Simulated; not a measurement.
# SCH2, PBE: a self-consistent calculation at fixed positions

Program: an electronic-structure code (development build), plane waves with its own PAW datasets. The system is an isolated atom, molecule or cluster in a periodic box.

## Input

Lengths are in Å, energies in eV and positions fractional. Keys for the starting density, mixing and convergence are left out.

```yaml
crystal:
  lattice:
    - [11.408713, 0.0, 0.0]
    - [0.0, 12.625325, 0.0]
    - [0.0, 0.0, 12.12035]
  atoms:
    - { symbol: S, position: [0.477052733, 0.413223863, 0.569559817] }
    - { symbol: C, position: [0.494497186, 0.514152366, 0.508130254] }
    - { symbol: H, position: [0.542710419, 0.520170252, 0.430440183] }
    - { symbol: H, position: [0.457289581, 0.586776137, 0.537558475] }
kpoints:
  mp_grid: { grid: [1, 1, 1], shift: [0.0, 0.0, 0.0] }
magnetization:
  spin_polarized: false
scf:
  occupations: { method: fixed }
  lower_state_search: "off"
hamiltonian:
  pseudopotentials: { kind: paw }
  xc: pbe
basis:
  ecutwfc: 420
```

## Result

- Free energy: -1183.3097 eV per cell, -295.8274 eV per atom (its zero depends on the PAW datasets)
- Valence electrons: 12
- k-points at the start of the run: 1
- Spin: not polarised

Electrons near each atom are the smooth valence density's integral over a sphere (radii in Å: S 1.32, C 1.06, H 0.66). The spheres may overlap, only waves up to 11 Å⁻¹ are summed, and the values aren't ionic charges.

| Atom | Electrons |
|---|---|
| S 1 | 5.88 |
| C 2 | 4.59 |
| H 3 | 0.87 |
| H 4 | 0.90 |

Long-wave Fourier components of the smooth valence density, as its integral over the cell times exp(-iG·r), in electrons:

| h k l | d, Å | Re | Im |
|---|---|---|---|
| 0 1 0 | 12.625 | -10.5 | -2.10 |
| 0 0 1 | 12.120 | -10.8 | 2.48 |
| 1 0 0 | 11.409 | -11.3 | -0.96 |
| 0 1 1 | 8.743 | 10.6 | -0.29 |
| 0 1 -1 | 8.743 | 8.41 | 3.74 |
| 1 1 0 | 8.465 | 9.63 | 2.73 |
| 1 -1 0 | 8.465 | 10.2 | -1.15 |
| 1 0 1 | 8.307 | 10.7 | -1.48 |
| 1 0 -1 | 8.307 | 9.69 | 3.14 |
| 1 1 1 | 6.940 | -10.2 | -0.54 |
| 1 1 -1 | 6.940 | -7.29 | -4.02 |
| 1 -1 1 | 6.940 | -8.63 | 2.92 |
| 1 -1 -1 | 6.940 | -9.82 | -1.09 |
| 0 2 0 | 6.313 | 7.02 | 2.87 |

This state isn't known to be the ground state.
